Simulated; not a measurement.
# Ge8Mg16As, a composed functional: a self-consistent calculation at fixed positions

Program: an electronic-structure code (development build), plane waves with its own PAW datasets. The cell is a crystal's, with a point defect. It was generated, and needn't be a real material.

## Input

Lengths are in Å, energies in eV and positions fractional. Keys for the starting density, mixing and convergence are left out.

```yaml
crystal:
  lattice:
    - [-0.013811, 6.457913, 6.540747]
    - [9.638638, -3.220773, -0.0289]
    - [6.425069, 6.439477, 0.004625]
  atoms:
    - { symbol: Ge, position: [0.000531, 0.000664, 0.003727] }
    - { symbol: Ge, position: [0.997979, 0.99791, 0.504522] }
    - { symbol: Ge, position: [0.50419, 0.505865, 0.241521] }
    - { symbol: Ge, position: [0.493305, 0.495951, 0.755711] }
    - { symbol: Ge, position: [0.499655, 0.003954, 0.997585] }
    - { symbol: Ge, position: [0.502599, 0.00301, 0.497582] }
    - { symbol: Ge, position: [0.004073, 0.50331, 0.247684] }
    - { symbol: Ge, position: [0.01166, 0.505865, 0.74246] }
    - { symbol: Mg, position: [0.244461, 0.125326, 0.065715] }
    - { symbol: Mg, position: [0.245151, 0.123447, 0.563003] }
    - { symbol: Mg, position: [0.755859, 0.626589, 0.312294] }
    - { symbol: Mg, position: [0.748991, 0.62414, 0.813012] }
    - { symbol: Mg, position: [0.7502, 0.127672, 0.060771] }
    - { symbol: Mg, position: [0.753343, 0.124485, 0.556447] }
    - { symbol: Mg, position: [0.247216, 0.625688, 0.317802] }
    - { symbol: Mg, position: [0.25557, 0.631174, 0.804808] }
    - { symbol: Mg, position: [0.750629, 0.373661, 0.189533] }
    - { symbol: Mg, position: [0.742689, 0.37198, 0.698552] }
    - { symbol: Mg, position: [0.246164, 0.87315, 0.442268] }
    - { symbol: Mg, position: [0.245692, 0.870933, 0.937233] }
    - { symbol: Mg, position: [0.242127, 0.367933, 0.197015] }
    - { symbol: Mg, position: [0.254089, 0.374978, 0.68429] }
    - { symbol: Mg, position: [0.746804, 0.867786, 0.438173] }
    - { symbol: Mg, position: [0.749324, 0.868928, 0.938612] }
    - { symbol: As, position: [0.034588, 0.79541, 0.305825] }
kpoints:
  mp_grid: { grid: [3, 3, 3], shift: [0.0, 0.0, 0.5] }
magnetization:
  spin_polarized: false
scf:
  occupations: { method: fermi_dirac }
  lower_state_search: "off"
hamiltonian:
  pseudopotentials: { kind: paw }
  xc: { exchange: r2scan, correlation: pbe }
basis:
  ecutwfc: 500
```

## Result

- Free energy: -70112.5270 eV per cell, -2804.5011 eV per atom (its zero depends on the PAW datasets)
- Energy extrapolated to zero smearing: -70112.4473 eV per cell
- Valence electrons: 287
- k-points at the start of the run: 14
- Spin: not polarised

Electrons near each atom are the smooth valence density's integral over a sphere (radii in Å: Ge 1.40, Mg 1.40, As 1.40). The spheres may overlap, only waves up to 11 Å⁻¹ are summed, and the values aren't ionic charges.

| Atom | Electrons |
|---|---|
| Ge 1 | 13.02 |
| Ge 2 | 13.05 |
| Ge 3 | 13.04 |
| Ge 4 | 13.05 |
| Ge 5 | 13.00 |
| Ge 6 | 13.05 |
| Ge 7 | 13.03 |
| Ge 8 | 13.05 |
| Mg 9 | 9.03 |
| Mg 10 | 8.84 |
| Mg 11 | 8.91 |
| Mg 12 | 8.86 |
| Mg 13 | 8.84 |
| Mg 14 | 8.84 |
| Mg 15 | 8.88 |
| Mg 16 | 8.86 |
| Mg 17 | 8.83 |
| Mg 18 | 8.84 |
| Mg 19 | 8.89 |
| Mg 20 | 9.01 |
| Mg 21 | 8.85 |
| Mg 22 | 8.85 |
| Mg 23 | 8.91 |
| Mg 24 | 8.87 |
| As 25 | 14.27 |

Long-wave Fourier components of the smooth valence density, as its integral over the cell times exp(-iG·r), in electrons:

| h k l | d, Å | Re | Im |
|---|---|---|---|
| 1 0 1 | 7.783 | -7.34 | -12.0 |
| 0 1 1 | 7.766 | 10.3 | -9.28 |
| 1 -1 0 | 7.486 | 1.72 | -14.0 |
| 0 1 0 | 7.439 | 3.84 | 14.4 |
| 1 0 0 | 6.523 | 14.3 | -4.09 |
| 0 0 1 | 5.933 | -4.99 | -12.5 |
| 1 1 1 | 5.932 | 8.18 | -9.63 |
| 1 -1 1 | 4.954 | -11.3 | 2.42 |
| 0 2 1 | 4.945 | 8.52 | 8.11 |
| 1 -2 0 | 4.549 | -11.8 | -4.99 |
| 1 1 2 | 4.548 | -11.7 | -5.89 |
| 2 0 1 | 4.402 | -8.43 | -9.02 |
| 1 -1 -1 | 4.396 | 12.3 | 3.59 |
| 2 -1 1 | 4.380 | -12.1 | 5.80 |

This state isn't known to be the ground state.
